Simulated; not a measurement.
# RbHgN3O6, a composed functional: a self-consistent calculation at fixed positions

Program: an electronic-structure code (development build), plane waves with its own PAW datasets. The cell is disordered. It was generated, and needn't be a real material.

## Input

Lengths are in Å, energies in eV and positions fractional. Keys for the starting density, mixing and convergence are left out.

```yaml
crystal:
  lattice:
    - [5.359246, -0.266178, 0.110415]
    - [0.029115, 5.413523, 0.055048]
    - [0.454576, -0.77391, 5.844714]
  atoms:
    - { symbol: Rb, position: [0.882207, 0.450641, 0.093381] }
    - { symbol: Hg, position: [0.674398, 0.753161, 0.64335] }
    - { symbol: "N", position: [0.806862, 0.195641, 0.597741] }
    - { symbol: "N", position: [0.401156, 0.258359, 0.855404] }
    - { symbol: "N", position: [0.068237, 0.958773, 0.78213] }
    - { symbol: O, position: [0.358403, 0.544842, 0.348741] }
    - { symbol: O, position: [0.326525, 0.804374, 0.948036] }
    - { symbol: O, position: [0.258389, 0.538196, 0.679196] }
    - { symbol: O, position: [0.573702, 0.961032, 0.158116] }
    - { symbol: O, position: [0.458821, 0.257189, 0.508067] }
    - { symbol: O, position: [0.127522, 0.98247, 0.218325] }
kpoints:
  mp_grid: { grid: [4, 4, 3], shift: [0.5, 0.5, 0.0] }
magnetization:
  spin_polarized: false
scf:
  occupations: { method: fermi_dirac }
  lower_state_search: "off"
hamiltonian:
  pseudopotentials: { kind: paw }
  xc: { exchange: r2scan, correlation: pbe }
basis:
  ecutwfc: 500
```

## Result

- Free energy: -21626.9970 eV per cell, -1966.0906 eV per atom (its zero depends on the PAW datasets)
- Energy extrapolated to zero smearing: -21626.8242 eV per cell
- Valence electrons: 80
- k-points at the start of the run: 24
- Spin: not polarised

Electrons near each atom are the smooth valence density's integral over a sphere (radii in Å: Rb 1.40, Hg 1.40, N 1.02, O 0.95). The spheres may overlap, only waves up to 11 Å⁻¹ are summed, and the values aren't ionic charges.

| Atom | Electrons |
|---|---|
| Rb 1 | 7.47 |
| Hg 2 | 18.25 |
| N 3 | 4.14 |
| N 4 | 4.04 |
| N 5 | 4.10 |
| O 6 | 5.21 |
| O 7 | 5.22 |
| O 8 | 5.23 |
| O 9 | 5.18 |
| O 10 | 5.18 |
| O 11 | 5.15 |

Long-wave Fourier components of the smooth valence density, as its integral over the cell times exp(-iG·r), in electrons:

| h k l | d, Å | Re | Im |
|---|---|---|---|
| 0 0 1 | 5.841 | -6.63 | 12.3 |
| 0 1 0 | 5.372 | 1.19 | 11.9 |
| 1 0 0 | 5.335 | -13.2 | 2.00 |
| 0 1 -1 | 4.206 | 13.5 | 0.09 |
| 1 0 1 | 4.149 | 2.19 | -12.0 |
| 1 -1 0 | 3.847 | 7.21 | 6.58 |
| 1 0 -1 | 3.758 | 13.8 | -3.51 |
| 0 1 1 | 3.743 | -2.70 | -2.56 |
| 1 1 0 | 3.726 | -3.63 | -2.00 |
| 1 -1 1 | 3.470 | -19.8 | 3.06 |
| 1 1 -1 | 3.158 | 3.79 | -3.72 |
| 1 1 1 | 3.125 | -0.40 | -13.2 |
| 1 -1 -1 | 3.006 | -8.90 | -17.2 |
| 0 0 2 | 2.921 | -6.01 | -16.9 |

This state isn't known to be the ground state.
